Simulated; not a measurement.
# Ga4As4Sr4, PBE: a self-consistent calculation at fixed positions

Program: an electronic-structure code (development build), plane waves with its own PAW datasets. The cell is a known structure type with other elements put in, then strained and with its atoms displaced. It was generated, and needn't be a real material.

## Input

Lengths are in Å, energies in eV and positions fractional. Keys for the starting density, mixing and convergence are left out.

```yaml
crystal:
  lattice:
    - [7.678426, 0.106957, 0.01249]
    - [0.066712, 4.69609, 0.17272]
    - [0.013263, 0.294064, 7.99511]
  atoms:
    - { symbol: Ga, position: [0.183795, 0.15129, 0.043322] }
    - { symbol: Ga, position: [0.371561, 0.749485, 0.557519] }
    - { symbol: Ga, position: [0.652486, 0.20645, 0.43217] }
    - { symbol: Ga, position: [0.853737, 0.770558, 0.917433] }
    - { symbol: As, position: [0.268492, 0.246643, 0.428082] }
    - { symbol: As, position: [0.241717, 0.755165, 0.881845] }
    - { symbol: As, position: [0.860356, 0.23503, 0.115408] }
    - { symbol: As, position: [0.684939, 0.754158, 0.558085] }
    - { symbol: Sr, position: [0.021696, 0.248097, 0.711671] }
    - { symbol: Sr, position: [0.526488, 0.784401, 0.206667] }
    - { symbol: Sr, position: [0.502632, 0.214958, 0.789758] }
    - { symbol: Sr, position: [0.996041, 0.75345, 0.29299] }
kpoints:
  mp_grid: { grid: [3, 4, 3], shift: [0.0, 0.0, 0.5] }
magnetization:
  spin_polarized: false
scf:
  occupations: { method: fermi_dirac }
  lower_state_search: "off"
hamiltonian:
  pseudopotentials: { kind: paw }
  xc: pbe
basis:
  ecutwfc: 420
```

## Result

- Free energy: -48737.7228 eV per cell, -4061.4769 eV per atom (its zero depends on the PAW datasets)
- Energy extrapolated to zero smearing: -48737.6169 eV per cell
- Valence electrons: 152
- k-points at the start of the run: 19
- Spin: not polarised

Electrons near each atom are the smooth valence density's integral over a sphere (radii in Å: Ga 1.40, As 1.40, Sr 1.40). The spheres may overlap, only waves up to 11 Å⁻¹ are summed, and the values aren't ionic charges.

| Atom | Electrons |
|---|---|
| Ga 1 | 12.15 |
| Ga 2 | 12.13 |
| Ga 3 | 12.15 |
| Ga 4 | 11.88 |
| As 5 | 14.03 |
| As 6 | 14.12 |
| As 7 | 14.09 |
| As 8 | 14.26 |
| Sr 9 | 8.14 |
| Sr 10 | 8.10 |
| Sr 11 | 8.12 |
| Sr 12 | 8.15 |

Long-wave Fourier components of the smooth valence density, as its integral over the cell times exp(-iG·r), in electrons:

| h k l | d, Å | Re | Im |
|---|---|---|---|
| 0 0 1 | 7.979 | -4.98 | 1.19 |
| 1 0 0 | 7.676 | -0.60 | -4.00 |
| 1 0 1 | 5.537 | 36.7 | -8.43 |
| 1 0 -1 | 5.527 | 22.0 | 0.28 |
| 0 1 0 | 4.685 | 16.2 | 2.31 |
| 0 1 1 | 4.176 | -11.1 | -3.01 |
| 1 1 0 | 4.050 | -4.13 | -10.2 |
| 0 0 2 | 3.989 | 25.8 | 6.12 |
| 1 -1 0 | 3.950 | 3.76 | 7.30 |
| 0 1 -1 | 3.917 | 22.7 | 2.29 |
| 2 0 0 | 3.838 | -23.3 | 3.88 |
| 1 1 1 | 3.709 | 9.01 | -4.07 |
| 1 -1 -1 | 3.629 | -3.88 | -6.23 |
| 1 0 2 | 3.542 | 7.17 | -4.00 |

This state isn't known to be the ground state.
